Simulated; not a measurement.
# ZrAu, a composed functional: a self-consistent calculation at fixed positions

Program: an electronic-structure code (development build), plane waves with its own PAW datasets. The cell is a crystal's, with a point defect. It was generated, and needn't be a real material.

## Input

Lengths are in Å, energies in eV and positions fractional. Keys for the starting density, mixing and convergence are left out.

```yaml
crystal:
  lattice:
    - [-0.062544, 3.378532, -0.086817]
    - [3.267645, -0.062544, 0.083176]
    - [1.456383, 1.810561, -5.945322]
  atoms:
    - { symbol: Zr, position: [0.709499, 0.587244, 0.721418] }
    - { symbol: Au, position: [0.060463, 0.860579, 0.061834] }
kpoints:
  mp_grid: { grid: [6, 6, 3], shift: [0.0, 0.5, 0.0] }
magnetization:
  spin_polarized: false
scf:
  occupations: { method: fermi_dirac }
  lower_state_search: "off"
hamiltonian:
  pseudopotentials: { kind: paw }
  xc: { exchange: r2scan, correlation: pbe }
basis:
  ecutwfc: 500
```

## Result

- Free energy: -17354.5140 eV per cell, -8677.2570 eV per atom (its zero depends on the PAW datasets)
- Energy extrapolated to zero smearing: -17354.4737 eV per cell
- Valence electrons: 31
- k-points at the start of the run: 54
- Spin: not polarised

Electrons near each atom are the smooth valence density's integral over a sphere (radii in Å: Zr 1.40, Au 1.40). The spheres may overlap, only waves up to 11 Å⁻¹ are summed, and the values aren't ionic charges.

| Atom | Electrons |
|---|---|
| Zr 1 | 9.73 |
| Au 2 | 17.71 |

Long-wave Fourier components of the smooth valence density, as its integral over the cell times exp(-iG·r), in electrons:

| h k l | d, Å | Re | Im |
|---|---|---|---|
| 0 0 1 | 5.932 | 13.7 | 3.19 |
| 1 0 1 | 3.288 | 3.37 | -11.4 |
| 1 0 0 | 3.203 | 9.84 | 1.25 |
| 0 1 0 | 3.186 | 2.70 | 12.6 |
| 0 1 1 | 3.108 | 8.43 | 0.26 |
| 0 0 2 | 2.966 | 2.74 | -10.1 |
| 1 0 2 | 2.632 | 7.05 | -13.6 |
| 0 1 -1 | 2.579 | 6.31 | 13.3 |
| 1 0 -1 | 2.506 | 14.5 | 0.39 |
| 0 1 2 | 2.459 | 13.9 | 0.14 |
| 1 -1 0 | 2.389 | 5.85 | -11.7 |
| 1 1 1 | 2.305 | 12.7 | 0.49 |
| 1 -1 1 | 2.272 | 1.54 | -5.29 |
| 1 -1 -1 | 2.163 | 2.22 | -8.22 |

This state isn't known to be the ground state.
